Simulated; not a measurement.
# Th8, PBE: a self-consistent calculation at fixed positions

Program: an electronic-structure code (development build), plane waves with its own PAW datasets. The cell is strained, with displaced atoms. It was generated, and needn't be a real material.

## Input

Lengths are in Å, energies in eV and positions fractional. Keys for the starting density, mixing and convergence are left out.

```yaml
crystal:
  lattice:
    - [-4.050967, 3.958611, 4.092555]
    - [3.999808, -3.987034, 4.069819]
    - [4.06263, 3.998697, -4.120977]
  atoms:
    - { symbol: Th, position: [0.997446, 0.994138, 0.980411] }
    - { symbol: Th, position: [0.020399, 0.014019, 0.503527] }
    - { symbol: Th, position: [0.005057, 0.491049, 0.995698] }
    - { symbol: Th, position: [0.020186, 0.491645, 0.500059] }
    - { symbol: Th, position: [0.505713, 0.992131, 0.006376] }
    - { symbol: Th, position: [0.501844, 0.99486, 0.502276] }
    - { symbol: Th, position: [0.4948, 0.493297, 0.986447] }
    - { symbol: Th, position: [0.500071, 0.496387, 0.493211] }
kpoints:
  mp_grid: { grid: [3, 3, 3], shift: [0.0, 0.5, 0.5] }
magnetization:
  spin_polarized: false
scf:
  occupations: { method: fermi_dirac }
  lower_state_search: "off"
hamiltonian:
  pseudopotentials: { kind: paw }
  xc: pbe
basis:
  ecutwfc: 420
```

## Result

- Free energy: -105868.3298 eV per cell, -13233.5412 eV per atom (its zero depends on the PAW datasets)
- Energy extrapolated to zero smearing: -105868.1156 eV per cell
- Valence electrons: 96
- k-points at the start of the run: 14
- Spin: not polarised

Electrons near each atom are the smooth valence density's integral over a sphere (radii in Å: Th 1.40). The spheres may overlap, only waves up to 11 Å⁻¹ are summed, and the values aren't ionic charges.

| Atom | Electrons |
|---|---|
| Th 1 | 8.63 |
| Th 2 | 8.64 |
| Th 3 | 8.63 |
| Th 4 | 8.64 |
| Th 5 | 8.63 |
| Th 6 | 8.63 |
| Th 7 | 8.64 |
| Th 8 | 8.63 |

Long-wave Fourier components of the smooth valence density, as its integral over the cell times exp(-iG·r), in electrons:

| h k l | d, Å | Re | Im |
|---|---|---|---|
| 1 0 -1 | 5.772 | 0.05 | 0.66 |
| 0 1 -1 | 5.718 | -0.04 | 0.61 |
| 0 1 0 | 5.700 | -0.02 | -1.26 |
| 1 0 0 | 5.678 | -0.13 | -2.22 |
| 0 0 1 | 5.671 | -0.10 | 1.65 |
| 1 -1 0 | 5.655 | 0.21 | 2.64 |
| 1 1 -1 | 4.081 | 0.09 | 0.27 |
| 1 -1 -1 | 4.031 | -0.13 | -1.26 |
| 1 -1 1 | 3.979 | -0.08 | 1.04 |
| 1 1 -2 | 3.334 | -0.14 | -2.62 |
| 2 0 -1 | 3.315 | 0.24 | 1.38 |
| 1 0 -2 | 3.312 | -0.12 | -1.66 |
| 0 2 -1 | 3.303 | 0.02 | 0.64 |
| 2 -1 -1 | 3.297 | -0.17 | -0.82 |

This state isn't known to be the ground state.
